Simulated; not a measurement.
# Rh4As4, revPBE: a self-consistent calculation at fixed positions

Program: an electronic-structure code (development build), plane waves with its own PAW datasets. The cell matches entry 9017395 of the Crystallography Open Database, at 1.024 times its volume per atom.

## Input

Lengths are in Å, energies in eV and positions fractional. Keys for the starting density, mixing and convergence are left out.

```yaml
crystal:
  lattice:
    - [5.66371034, 0.0, 0.0]
    - [0.0, 3.60784396, 0.0]
    - [0.0, 0.0, 6.04666585]
  atoms:
    - { symbol: Rh, position: [0.05, 0.25, 0.21] }
    - { symbol: Rh, position: [0.45, 0.75, 0.71] }
    - { symbol: Rh, position: [0.55, 0.25, 0.29] }
    - { symbol: Rh, position: [0.95, 0.75, 0.79] }
    - { symbol: As, position: [0.21, 0.25, 0.58] }
    - { symbol: As, position: [0.29, 0.75, 0.08] }
    - { symbol: As, position: [0.71, 0.25, 0.92] }
    - { symbol: As, position: [0.79, 0.75, 0.42] }
kpoints:
  mp_grid: { grid: [3, 5, 3], shift: [0.0, 0.5, 0.0] }
magnetization:
  spin_polarized: false
scf:
  occupations: { method: fermi_dirac, width: 0.0133 }
  lower_state_search: "off"
hamiltonian:
  pseudopotentials: { kind: paw }
  xc: revpbe
basis:
  ecutwfc: 420
```

## Result

- Free energy: -45076.6700 eV per cell, -5634.5837 eV per atom (its zero depends on the PAW datasets)
- Energy extrapolated to zero smearing: -45076.6669 eV per cell
- Valence electrons: 128
- k-points at the start of the run: 12
- Spin: not polarised

Electrons near each atom are the smooth valence density's integral over a sphere (radii in Å: Rh 1.40, As 1.40). The spheres may overlap, only waves up to 11 Å⁻¹ are summed, and the values aren't ionic charges.

| Atom | Electrons |
|---|---|
| Rh 1 | 16.59 |
| Rh 2 | 16.59 |
| Rh 3 | 16.59 |
| Rh 4 | 16.59 |
| As 5 | 14.44 |
| As 6 | 14.44 |
| As 7 | 14.44 |
| As 8 | 14.44 |

Long-wave Fourier components of the smooth valence density, as its integral over the cell times exp(-iG·r), in electrons:

| h k l | d, Å | Re | Im |
|---|---|---|---|
| 1 0 1 | 4.134 | 2.09 | 0.00 |
| 1 0 -1 | 4.134 | 2.09 | 0.00 |
| 0 1 1 | 3.098 | -22.9 | 0.00 |
| 0 1 -1 | 3.098 | 22.9 | 0.00 |
| 0 0 2 | 3.023 | -16.3 | 0.00 |
| 2 0 0 | 2.832 | -0.77 | 0.00 |
| 1 1 1 | 2.718 | 28.7 | 0.00 |
| 1 1 -1 | 2.718 | 28.7 | 0.00 |
| 1 -1 1 | 2.718 | -28.7 | 0.00 |
| 1 -1 -1 | 2.718 | -28.7 | 0.00 |
| 1 0 2 | 2.667 | -35.9 | 0.00 |
| 1 0 -2 | 2.667 | 35.9 | 0.00 |
| 2 0 1 | 2.564 | -13.0 | 0.00 |
| 2 0 -1 | 2.564 | 13.0 | 0.00 |

This state isn't known to be the ground state.
